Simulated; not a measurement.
# Pd4O4, a composed functional: a self-consistent calculation at fixed positions

Program: an electronic-structure code (development build), plane waves with its own PAW datasets. The cell is strained, with displaced atoms. It was generated, and needn't be a real material.

## Input

Lengths are in Å, energies in eV and positions fractional. Keys for the starting density, mixing and convergence are left out.

```yaml
crystal:
  lattice:
    - [5.843518, 3.008383, -0.049019]
    - [-0.002588, 6.021943, -0.028618]
    - [-0.030082, -0.024802, 5.054139]
  atoms:
    - { symbol: Pd, position: [0.993428, 0.99759, 0.005203] }
    - { symbol: Pd, position: [0.010312, 0.50497, 0.998442] }
    - { symbol: Pd, position: [0.494109, 0.250834, 0.999653] }
    - { symbol: Pd, position: [0.494969, 0.755656, 0.011828] }
    - { symbol: O, position: [0.25302, 0.130822, 0.51634] }
    - { symbol: O, position: [0.246794, 0.626277, 0.502932] }
    - { symbol: O, position: [0.760881, 0.378069, 0.495541] }
    - { symbol: O, position: [0.744002, 0.893977, 0.500831] }
kpoints:
  mp_grid: { grid: [2, 2, 3], shift: [0, 0, 0] }
magnetization:
  spin_polarized: false
scf:
  occupations: { method: fermi_dirac }
hamiltonian:
  pseudopotentials: { kind: paw }
  xc:
    exchange: pbe
    correlation: pbe
    exx: { coeff: 0.205, omega: 0.245 }
basis:
  ecutwfc: 420
```

## Result

The hybrid ran on the mesh above. Its free energy and density were then corrected to a 3×4×4 mesh, by adding the change that a PBE run showed between the two meshes.

- Free energy: -30136.9867 eV per cell, -3767.1233 eV per atom (its zero depends on the PAW datasets)
- Valence electrons: 96
- k-points at the start of the run: 8
- Spin: not polarised

Electrons near each atom are the smooth valence density's integral over a sphere (radii in Å: Pd 1.40, O 0.95). The spheres may overlap, only waves up to 11 Å⁻¹ are summed, and the values aren't ionic charges.

| Atom | Electrons |
|---|---|
| Pd 1 | 16.74 |
| Pd 2 | 16.74 |
| Pd 3 | 16.74 |
| Pd 4 | 16.73 |
| O 5 | 5.12 |
| O 6 | 5.12 |
| O 7 | 5.12 |
| O 8 | 5.12 |

Long-wave Fourier components of the smooth valence density, as the integral over the cell of the density times exp(-iG·r), in electrons:

| h k l | d, Å | Re | Im |
|---|---|---|---|
| 1 0 0 | 5.845 | 0.15 | -1.48 |
| 0 1 0 | 5.355 | 0.72 | 0.20 |
| 1 1 0 | 5.351 | -0.78 | 2.60 |
| 0 0 1 | 5.054 | 38.9 | -0.91 |
| 1 0 -1 | 3.845 | -0.86 | -1.93 |
| 1 0 1 | 3.800 | 0.55 | -0.63 |
| 1 1 -1 | 3.700 | 0.64 | 2.80 |
| 0 1 -1 | 3.681 | -0.99 | 1.24 |
| 0 1 1 | 3.670 | 1.41 | 0.82 |
| 1 1 1 | 3.649 | -1.07 | 0.86 |
| 1 -1 0 | 3.273 | -1.04 | 1.32 |
| 2 1 0 | 3.270 | 1.29 | 3.18 |
| 1 2 0 | 3.011 | 29.2 | 0.91 |
| 2 0 0 | 2.922 | 28.1 | 1.28 |

This state isn't known to be the ground state.
